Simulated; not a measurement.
# Mg2Sb2Sr, PBE: a self-consistent calculation at fixed positions

Program: an electronic-structure code (development build), plane waves with its own PAW datasets. The cell matches entry 7221201 of the Crystallography Open Database, at 1.025 times its volume per atom.

## Input

Lengths are in Å, energies in eV and positions fractional. Keys for the starting density, mixing and convergence are left out.

```yaml
crystal:
  lattice:
    - [4.73909, 0.0, 0.0]
    - [-2.369545, 4.104173, 0.0]
    - [0.0, 0.0, 7.895122]
  atoms:
    - { symbol: Mg, position: [0.3333, 0.6667, 0.6286] }
    - { symbol: Mg, position: [0.6667, 0.3333, 0.3714] }
    - { symbol: Sb, position: [0.3333, 0.6667, 0.2571] }
    - { symbol: Sb, position: [0.6667, 0.3333, 0.7429] }
    - { symbol: Sr, position: [0.0, 0.0, 0.0] }
kpoints:
  mp_grid: { grid: [5, 5, 3], shift: [0.0, 0.0, 0.5] }
magnetization:
  spin_polarized: false
scf:
  occupations: { method: fermi_dirac }
  lower_state_search: "off"
hamiltonian:
  pseudopotentials: { kind: paw }
  xc: pbe
basis:
  ecutwfc: 420
```

## Result

- Free energy: -20364.6165 eV per cell, -4072.9233 eV per atom (its zero depends on the PAW datasets)
- Energy extrapolated to zero smearing: -20364.6162 eV per cell
- Valence electrons: 60
- k-points at the start of the run: 24
- Spin: not polarised

Electrons near each atom are the smooth valence density's integral over a sphere (radii in Å: Mg 1.40, Sb 1.40, Sr 1.40). The spheres may overlap, only waves up to 11 Å⁻¹ are summed, and the values aren't ionic charges.

| Atom | Electrons |
|---|---|
| Mg 1 | 8.86 |
| Mg 2 | 8.86 |
| Sb 3 | 13.26 |
| Sb 4 | 13.26 |
| Sr 5 | 7.99 |

Long-wave Fourier components of the smooth valence density, as its integral over the cell times exp(-iG·r), in electrons:

| h k l | d, Å | Re | Im |
|---|---|---|---|
| 0 0 1 | 7.895 | -5.46 | 0.00 |
| 0 1 0 | 4.104 | -12.9 | 0.00 |
| 1 0 0 | 4.104 | -12.9 | 0.00 |
| 1 -1 0 | 4.104 | -12.9 | 0.00 |
| 0 0 2 | 3.948 | -16.4 | 0.00 |
| 0 1 1 | 3.642 | 19.7 | 0.00 |
| 0 1 -1 | 3.642 | 3.00 | 0.00 |
| 1 0 1 | 3.642 | 3.00 | 0.00 |
| 1 0 -1 | 3.642 | 19.7 | 0.00 |
| 1 -1 1 | 3.642 | 19.7 | 0.00 |
| 1 -1 -1 | 3.642 | 3.01 | 0.00 |
| 0 1 2 | 2.845 | 23.7 | 0.00 |
| 0 1 -2 | 2.845 | 2.47 | 0.00 |
| 1 0 2 | 2.845 | 2.47 | 0.00 |

This state isn't known to be the ground state.
